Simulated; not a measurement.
# PSr3, r2SCAN: a self-consistent calculation at fixed positions

Program: an electronic-structure code (development build), plane waves with its own PAW datasets. The cell is a known structure type with other elements put in, at an estimated volume. It was generated, and needn't be a real material.

## Input

Lengths are in Å, energies in eV and positions fractional. Keys for the starting density, mixing and convergence are left out.

```yaml
crystal:
  lattice:
    - [0.0, 3.804944, 3.804944]
    - [3.804944, 0.0, 3.804944]
    - [3.804944, 3.804944, 0.0]
  atoms:
    - { symbol: P, position: [0.0, 0.0, 0.0] }
    - { symbol: Sr, position: [0.5, 0.5, 0.5] }
    - { symbol: Sr, position: [0.25, 0.25, 0.25] }
    - { symbol: Sr, position: [0.75, 0.75, 0.75] }
kpoints:
  mp_grid: { grid: [4, 4, 4], shift: [0.0, 0.0, 0.0] }
magnetization:
  spin_polarized: false
scf:
  occupations: { method: fermi_dirac, width: 0.1122 }
  lower_state_search: "off"
hamiltonian:
  pseudopotentials: { kind: paw }
  xc: r2scan
basis:
  ecutwfc: 500
```

## Result

- Free energy: -11423.9368 eV per cell, -2855.9842 eV per atom (its zero depends on the PAW datasets)
- Energy extrapolated to zero smearing: -11423.8578 eV per cell
- Valence electrons: 35
- k-points at the start of the run: 8
- Spin: not polarised

Electrons near each atom are the smooth valence density's integral over a sphere (radii in Å: P 1.39, Sr 1.40). The spheres may overlap, only waves up to 11 Å⁻¹ are summed, and the values aren't ionic charges.

| Atom | Electrons |
|---|---|
| P 1 | 4.25 |
| Sr 2 | 8.21 |
| Sr 3 | 8.19 |
| Sr 4 | 8.19 |

Long-wave Fourier components of the smooth valence density, as its integral over the cell times exp(-iG·r), in electrons:

| h k l | d, Å | Re | Im |
|---|---|---|---|
| 0 0 1 | 4.394 | -3.28 | 0.00 |
| 0 1 0 | 4.394 | -3.28 | 0.00 |
| 1 0 0 | 4.394 | -3.28 | 0.00 |
| 1 1 1 | 4.394 | -3.28 | 0.00 |
| 0 1 1 | 3.805 | -3.15 | 0.00 |
| 1 0 1 | 3.805 | -3.15 | 0.00 |
| 1 1 0 | 3.805 | -3.15 | 0.00 |
| 0 1 -1 | 2.691 | 13.2 | 0.00 |
| 1 0 -1 | 2.691 | 13.2 | 0.00 |
| 1 1 2 | 2.691 | 13.2 | 0.00 |
| 1 2 1 | 2.691 | 13.2 | 0.00 |
| 1 -1 0 | 2.691 | 13.2 | 0.00 |
| 2 1 1 | 2.691 | 13.2 | 0.00 |
| 0 1 2 | 2.295 | -2.51 | 0.00 |

This state isn't known to be the ground state.
